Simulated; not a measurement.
# Te4AgAl2, r2SCANh: a self-consistent calculation at fixed positions

Program: an electronic-structure code (development build), plane waves with its own PAW datasets. The cell is a known structure type with other elements put in, at an estimated volume. It was generated, and needn't be a real material.

## Input

Lengths are in Å, energies in eV and positions fractional. Keys for the starting density, mixing and convergence are left out.

```yaml
crystal:
  lattice:
    - [0.0, 5.940899, 0.0]
    - [5.940899, 0.0, 0.0]
    - [2.97045, 2.97045, -6.033803]
  atoms:
    - { symbol: Te, position: [0.375, 0.375, 0.75] }
    - { symbol: Te, position: [0.625, 0.125, 0.25] }
    - { symbol: Te, position: [0.875, 0.875, 0.75] }
    - { symbol: Te, position: [0.125, 0.625, 0.25] }
    - { symbol: Ag, position: [0.0, 0.0, 0.0] }
    - { symbol: Al, position: [0.75, 0.25, 0.5] }
    - { symbol: Al, position: [0.5, 0.5, 0.0] }
kpoints:
  mp_grid: { grid: [2, 2, 2], shift: [0, 0, 0] }
magnetization:
  spin_polarized: false
scf:
  occupations: { method: fermi_dirac, width: 0.0614 }
hamiltonian:
  pseudopotentials: { kind: paw }
  xc: r2scanh
basis:
  ecutwfc: 500
```

## Result

The hybrid ran on the mesh above. Its free energy and density were then corrected to a 4×4×3 mesh, by adding the change that an r2SCAN run showed between the two meshes.

- Free energy: -36665.8269 eV per cell, -5237.9753 eV per atom (its zero depends on the PAW datasets)
- Valence electrons: 89
- k-points at the start of the run: 4
- Spin: not polarised

Electrons near each atom are the smooth valence density's integral over a sphere (radii in Å: Te 1.40, Ag 1.40, Al 1.40). The spheres may overlap, only waves up to 11 Å⁻¹ are summed, and the values aren't ionic charges.

| Atom | Electrons |
|---|---|
| Te 1 | 14.24 |
| Te 2 | 14.24 |
| Te 3 | 14.24 |
| Te 4 | 14.24 |
| Ag 5 | 18.34 |
| Al 6 | 2.14 |
| Al 7 | 2.14 |

Long-wave Fourier components of the smooth valence density, as its integral over the cell times exp(-iG·r), in electrons:

| h k l | d, Å | Re | Im |
|---|---|---|---|
| 0 0 1 | 6.034 | 17.0 | 0.00 |
| 0 1 0 | 5.330 | 14.8 | -1.63 |
| 0 1 1 | 5.330 | 14.8 | 1.63 |
| 1 0 0 | 5.330 | 14.8 | 1.63 |
| 1 0 1 | 5.330 | 14.8 | -1.63 |
| 1 1 1 | 4.201 | 15.1 | 0.00 |
| 1 -1 0 | 4.201 | 15.1 | 0.00 |
| 1 1 0 | 3.448 | 15.3 | 42.0 |
| 1 1 2 | 3.448 | 15.3 | -42.0 |
| 1 -1 1 | 3.448 | 15.3 | 42.1 |
| 1 -1 -1 | 3.448 | 15.3 | -42.1 |
| 1 0 2 | 3.331 | 12.9 | 0.54 |
| 0 1 2 | 3.331 | 12.9 | -0.55 |
| 0 1 -1 | 3.331 | 12.9 | 0.54 |

This state isn't known to be the ground state.
